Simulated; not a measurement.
# Sc6Os2C8, LDA: a self-consistent calculation at fixed positions

Program: an electronic-structure code (development build), plane waves with its own PAW datasets. The cell is a slab in vacuum. It was generated, and needn't be a real material.

## Input

Lengths are in Å, energies in eV and positions fractional. Keys for the starting density, mixing and convergence are left out.

```yaml
crystal:
  lattice:
    - [6.881096, 0.0, 0.0]
    - [1.594287, 6.567527, 0.0]
    - [0.0, 0.0, 20.32341857]
  atoms:
    - { symbol: Sc, position: [0.957369, 0.999162, 0.4323466] }
    - { symbol: Sc, position: [0.970596, 0.525591, 0.43452114] }
    - { symbol: Sc, position: [0.188855, 0.939705, 0.57798098] }
    - { symbol: Sc, position: [0.494302, 0.140511, 0.49890912] }
    - { symbol: Sc, position: [0.176815, 0.448706, 0.57981936] }
    - { symbol: Sc, position: [0.485249, 0.642297, 0.4981797] }
    - { symbol: Os, position: [0.826554, 0.777481, 0.54282628] }
    - { symbol: Os, position: [0.838506, 0.289714, 0.54325714] }
    - { symbol: C, position: [0.14172, 0.714062, 0.49519116] }
    - { symbol: C, position: [0.709153, 0.33431, 0.44643841] }
    - { symbol: C, position: [0.526612, 0.361047, 0.58066517] }
    - { symbol: C, position: [0.238165, 0.702943, 0.4321413] }
    - { symbol: C, position: [0.699513, 0.837062, 0.43894105] }
    - { symbol: C, position: [0.171936, 0.226003, 0.49120066] }
    - { symbol: C, position: [0.224213, 0.179102, 0.41823672] }
    - { symbol: C, position: [0.539515, 0.863772, 0.58176328] }
kpoints:
  mp_grid: { grid: [3, 3, 1], shift: [0.5, 0.0, 0.0] }
magnetization:
  spin_polarized: false
scf:
  occupations: { method: fermi_dirac, width: 0.0789 }
  lower_state_search: "off"
hamiltonian:
  pseudopotentials: { kind: paw }
  xc: lda
efield:
  axis: 3
  dipole_correction: true
  amplitude: -0.092
basis:
  ecutwfc: 420
```

## Result

- Free energy: -36700.6064 eV per cell, -2293.7879 eV per atom (its zero depends on the PAW datasets)
- Energy extrapolated to zero smearing: -36700.4577 eV per cell
- Valence electrons: 130
- k-points at the start of the run: 5
- Spin: not polarised

Electrons near each atom are the smooth valence density's integral over a sphere (radii in Å: Sc 1.40, Os 1.40, C 1.06). The spheres may overlap, only waves up to 11 Å⁻¹ are summed, and the values aren't ionic charges.

| Atom | Electrons |
|---|---|
| Sc 1 | 9.64 |
| Sc 2 | 9.66 |
| Sc 3 | 9.57 |
| Sc 4 | 9.82 |
| Sc 5 | 9.63 |
| Sc 6 | 9.86 |
| Os 7 | 14.76 |
| Os 8 | 14.67 |
| C 9 | 4.11 |
| C 10 | 3.46 |
| C 11 | 3.43 |
| C 12 | 3.89 |
| C 13 | 3.43 |
| C 14 | 3.88 |
| C 15 | 3.59 |
| C 16 | 3.50 |

Long-wave Fourier components of the smooth valence density, as its integral over the cell times exp(-iG·r), in electrons:

| h k l | d, Å | Re | Im |
|---|---|---|---|
| 0 0 1 | 20.323 | -120 | 6.89 |
| 0 0 2 | 10.162 | 93.7 | -11.8 |
| 0 0 3 | 6.774 | -58.4 | 13.8 |
| 1 0 0 | 6.687 | 16.4 | 5.76 |
| 0 1 0 | 6.567 | -0.70 | 2.46 |
| 1 0 1 | 6.352 | -13.1 | -9.66 |
| 1 0 -1 | 6.352 | -15.6 | -3.42 |
| 0 1 1 | 6.249 | 1.10 | -3.35 |
| 0 1 -1 | 6.249 | 0.50 | -1.30 |
| 1 0 2 | 5.586 | 7.04 | 13.5 |
| 1 0 -2 | 5.586 | 10.2 | 3.37 |
| 0 1 2 | 5.516 | -1.70 | 3.58 |
| 0 1 -2 | 5.516 | -0.43 | 0.27 |
| 1 1 0 | 5.360 | -2.01 | 0.89 |

This state isn't known to be the ground state.
